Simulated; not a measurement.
# Pb2CoTeO6, r2SCAN: a self-consistent calculation at fixed positions

Program: an electronic-structure code (development build), plane waves with its own PAW datasets. The cell is disordered. It was generated, and needn't be a real material.

## Input

Lengths are in Å, energies in eV and positions fractional. Keys for the starting density, mixing and convergence are left out.

```yaml
crystal:
  lattice:
    - [4.611941, -1.415438, 0.561901]
    - [-0.066031, 5.058851, -0.029023]
    - [-0.916505, -0.582422, 5.821202]
  atoms:
    - { symbol: Pb, position: [0.09975, 0.480321, 0.575966] }
    - { symbol: Pb, position: [0.829866, 0.730599, 0.972559] }
    - { symbol: Co, position: [0.088462, 0.313782, 0.028079] }
    - { symbol: Te, position: [0.493198, 0.229479, 0.314512] }
    - { symbol: O, position: [0.69749, 0.066095, 0.616461] }
    - { symbol: O, position: [0.607008, 0.104467, 0.931871] }
    - { symbol: O, position: [0.338991, 0.746538, 0.933708] }
    - { symbol: O, position: [0.308115, 0.977224, 0.704275] }
    - { symbol: O, position: [0.019949, 0.855675, 0.375301] }
    - { symbol: O, position: [0.508418, 0.775738, 0.383934] }
kpoints:
  mp_grid: { grid: [4, 4, 3], shift: [0.5, 0.0, 0.0] }
magnetization:
  spin_polarized: false
scf:
  occupations: { method: methfessel_paxton, width: 0.0736 }
  lower_state_search: "off"
hamiltonian:
  pseudopotentials: { kind: paw }
  xc: r2scan
basis:
  ecutwfc: 500
```

## Result

- Free energy: -39355.3276 eV per cell, -3935.5328 eV per atom (its zero depends on the PAW datasets)
- Energy extrapolated to zero smearing: -39355.3284 eV per cell
- Valence electrons: 97
- k-points at the start of the run: 24
- Spin: not polarised

Electrons near each atom are the smooth valence density's integral over a sphere (radii in Å: Pb 1.40, Co 1.39, Te 1.40, O 0.95). The spheres may overlap, only waves up to 11 Å⁻¹ are summed, and the values aren't ionic charges.

| Atom | Electrons |
|---|---|
| Pb 1 | 11.96 |
| Pb 2 | 11.92 |
| Co 3 | 16.23 |
| Te 4 | 13.84 |
| O 5 | 5.38 |
| O 6 | 5.43 |
| O 7 | 5.51 |
| O 8 | 5.36 |
| O 9 | 5.42 |
| O 10 | 5.41 |

Long-wave Fourier components of the smooth valence density, as its integral over the cell times exp(-iG·r), in electrons:

| h k l | d, Å | Re | Im |
|---|---|---|---|
| 0 0 1 | 5.887 | 7.38 | -2.01 |
| 0 1 0 | 4.791 | 2.42 | -6.65 |
| 1 0 0 | 4.623 | 3.23 | -6.89 |
| 1 -1 0 | 3.994 | -10.9 | 6.41 |
| 0 1 -1 | 3.930 | 4.51 | -3.40 |
| 1 0 -1 | 3.704 | 8.72 | -3.98 |
| 1 0 1 | 3.571 | 10.1 | 8.49 |
| 0 1 1 | 3.533 | -10.1 | -0.12 |
| 1 -1 1 | 3.398 | 0.14 | -2.87 |
| 1 -1 -1 | 3.220 | 15.4 | 17.5 |
| 0 0 2 | 2.943 | 19.6 | 7.37 |
| 1 1 0 | 2.911 | -20.3 | 8.81 |
| 1 1 -1 | 2.707 | -13.3 | -7.95 |
| 0 1 -2 | 2.639 | -0.09 | -4.90 |

This state isn't known to be the ground state.
